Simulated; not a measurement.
# Pb2W2O8, r2SCAN: a self-consistent calculation at fixed positions

Program: an electronic-structure code (development build), plane waves with its own PAW datasets. The cell is disordered. It was generated, and needn't be a real material.

## Input

Lengths are in Å, energies in eV and positions fractional. Keys for the starting density, mixing and convergence are left out.

```yaml
crystal:
  lattice:
    - [5.50925, 0.335996, 0.220636]
    - [-1.404796, 5.967071, 0.201501]
    - [0.361149, 0.111613, 5.580597]
  atoms:
    - { symbol: Pb, position: [0.564019, 0.850538, 0.295816] }
    - { symbol: Pb, position: [0.372818, 0.136466, 0.916479] }
    - { symbol: W, position: [0.08887, 0.044734, 0.456638] }
    - { symbol: W, position: [0.898779, 0.454385, 0.771518] }
    - { symbol: O, position: [0.47615, 0.484769, 0.61566] }
    - { symbol: O, position: [0.78685, 0.542552, 0.343204] }
    - { symbol: O, position: [0.008721, 0.367906, 0.189947] }
    - { symbol: O, position: [0.693291, 0.229715, 0.430034] }
    - { symbol: O, position: [0.234047, 0.513781, 0.396267] }
    - { symbol: O, position: [0.249484, 0.630977, 0.061257] }
    - { symbol: O, position: [0.535061, 0.478192, 0.12068] }
    - { symbol: O, position: [0.725463, 0.830863, 0.758509] }
kpoints:
  mp_grid: { grid: [4, 3, 3], shift: [0.0, 0.5, 0.5] }
magnetization:
  spin_polarized: false
scf:
  occupations: { method: fermi_dirac, width: 0.0197 }
  lower_state_search: "off"
hamiltonian:
  pseudopotentials: { kind: paw }
  xc: r2scan
basis:
  ecutwfc: 500
```

## Result

- Free energy: -49147.0991 eV per cell, -4095.5916 eV per atom (its zero depends on the PAW datasets)
- Energy extrapolated to zero smearing: -49147.0923 eV per cell
- Valence electrons: 104
- k-points at the start of the run: 19
- Spin: not polarised

Electrons near each atom are the smooth valence density's integral over a sphere (radii in Å: Pb 1.40, W 1.40, O 0.95). The spheres may overlap, only waves up to 11 Å⁻¹ are summed, and the values aren't ionic charges.

| Atom | Electrons |
|---|---|
| Pb 1 | 11.85 |
| Pb 2 | 11.84 |
| W 3 | 11.71 |
| W 4 | 11.51 |
| O 5 | 5.33 |
| O 6 | 5.31 |
| O 7 | 5.32 |
| O 8 | 5.36 |
| O 9 | 5.32 |
| O 10 | 5.32 |
| O 11 | 5.34 |
| O 12 | 5.35 |

Long-wave Fourier components of the smooth valence density, as the integral over the cell of the density times exp(-iG·r), in electrons:

| h k l | d, Å | Re | Im |
|---|---|---|---|
| 0 1 0 | 6.037 | -11.5 | -5.82 |
| 0 0 1 | 5.553 | -7.79 | -8.92 |
| 1 0 0 | 5.410 | -6.10 | 2.18 |
| 1 -1 0 | 4.428 | 0.23 | 1.67 |
| 0 1 1 | 4.207 | 1.38 | -0.59 |
| 1 0 1 | 4.116 | -10.2 | -3.08 |
| 0 1 -1 | 3.977 | -9.47 | -0.80 |
| 1 1 0 | 3.722 | -8.86 | -12.3 |
| 1 0 -1 | 3.673 | -4.17 | -11.2 |
| 1 -1 1 | 3.553 | 5.88 | -2.35 |
| 1 -1 -1 | 3.378 | -19.6 | -7.67 |
| 1 1 1 | 3.267 | -14.9 | -2.41 |
| 0 2 0 | 3.018 | 17.9 | 1.21 |
| 1 1 -1 | 2.942 | -6.77 | 8.66 |

This state isn't known to be the ground state.
